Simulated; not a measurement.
# Sr2F2Bi2S4, r2SCAN: a self-consistent calculation at fixed positions

Program: an electronic-structure code (development build), plane waves with its own PAW datasets. The cell is a slab in vacuum. It was generated, and needn't be a real material.

## Input

Lengths are in Å, energies in eV and positions fractional. Keys for the starting density, mixing and convergence are left out.

```yaml
crystal:
  lattice:
    - [13.650825, 0.0, 0.0]
    - [-0.014415, 4.024207, 0.0]
    - [0.0, 0.0, 19.10268008]
  atoms:
    - { symbol: Sr, position: [0.105273, 0.243067, 0.44790963] }
    - { symbol: Sr, position: [0.893201, 0.759481, 0.55404133] }
    - { symbol: F, position: [0.001009, 0.739964, 0.44859729] }
    - { symbol: F, position: [0.000225, 0.240128, 0.55493764] }
    - { symbol: Bi, position: [0.622565, 0.255454, 0.44496374] }
    - { symbol: Bi, position: [0.369693, 0.749706, 0.55503626] }
    - { symbol: S, position: [0.37734, 0.24827, 0.44934064] }
    - { symbol: S, position: [0.621902, 0.750964, 0.5498402] }
    - { symbol: S, position: [0.810153, 0.232135, 0.44640951] }
    - { symbol: S, position: [0.188739, 0.732337, 0.55435195] }
kpoints:
  mp_grid: { grid: [2, 5, 1], shift: [0.5, 0.0, 0.0] }
magnetization:
  spin_polarized: false
scf:
  occupations: { method: fermi_dirac }
  lower_state_search: "off"
hamiltonian:
  pseudopotentials: { kind: paw }
  xc: r2scan
efield:
  axis: 3
  dipole_correction: true
  amplitude: -0.264
basis:
  ecutwfc: 500
```

## Result

- Free energy: -37184.3884 eV per cell, -3718.4388 eV per atom (its zero depends on the PAW datasets)
- Energy extrapolated to zero smearing: -37184.3866 eV per cell
- Valence electrons: 88
- k-points at the start of the run: 5
- Spin: not polarised

Electrons near each atom are the smooth valence density's integral over a sphere (radii in Å: Sr 1.40, F 0.96, Bi 1.40, S 1.32). The spheres may overlap, only waves up to 11 Å⁻¹ are summed, and the values aren't ionic charges.

| Atom | Electrons |
|---|---|
| Sr 1 | 7.97 |
| Sr 2 | 7.97 |
| F 3 | 6.73 |
| F 4 | 6.73 |
| Bi 5 | 12.60 |
| Bi 6 | 12.65 |
| S 7 | 5.10 |
| S 8 | 5.11 |
| S 9 | 5.24 |
| S 10 | 5.29 |

Long-wave Fourier components of the smooth valence density, as the integral over the cell of the density times exp(-iG·r), in electrons:

| h k l | d, Å | Re | Im |
|---|---|---|---|
| 0 0 1 | 19.103 | -81.7 | 0.35 |
| 1 0 0 | 13.651 | 4.55 | -0.46 |
| 1 0 1 | 11.106 | 0.00 | 0.82 |
| 1 0 -1 | 11.106 | -8.82 | 0.03 |
| 0 0 2 | 9.551 | 64.3 | -0.54 |
| 1 0 2 | 7.826 | -3.81 | -1.01 |
| 1 0 -2 | 7.826 | 11.7 | 0.32 |
| 2 0 0 | 6.825 | 9.63 | -0.12 |
| 2 0 1 | 6.427 | -16.5 | -0.12 |
| 2 0 -1 | 6.427 | -1.69 | 0.41 |
| 0 0 3 | 6.368 | -40.4 | 0.49 |
| 1 0 3 | 5.771 | 6.36 | 0.96 |
| 1 0 -3 | 5.771 | -12.3 | -0.49 |
| 2 0 2 | 5.553 | 21.2 | 0.29 |

This state isn't known to be the ground state.
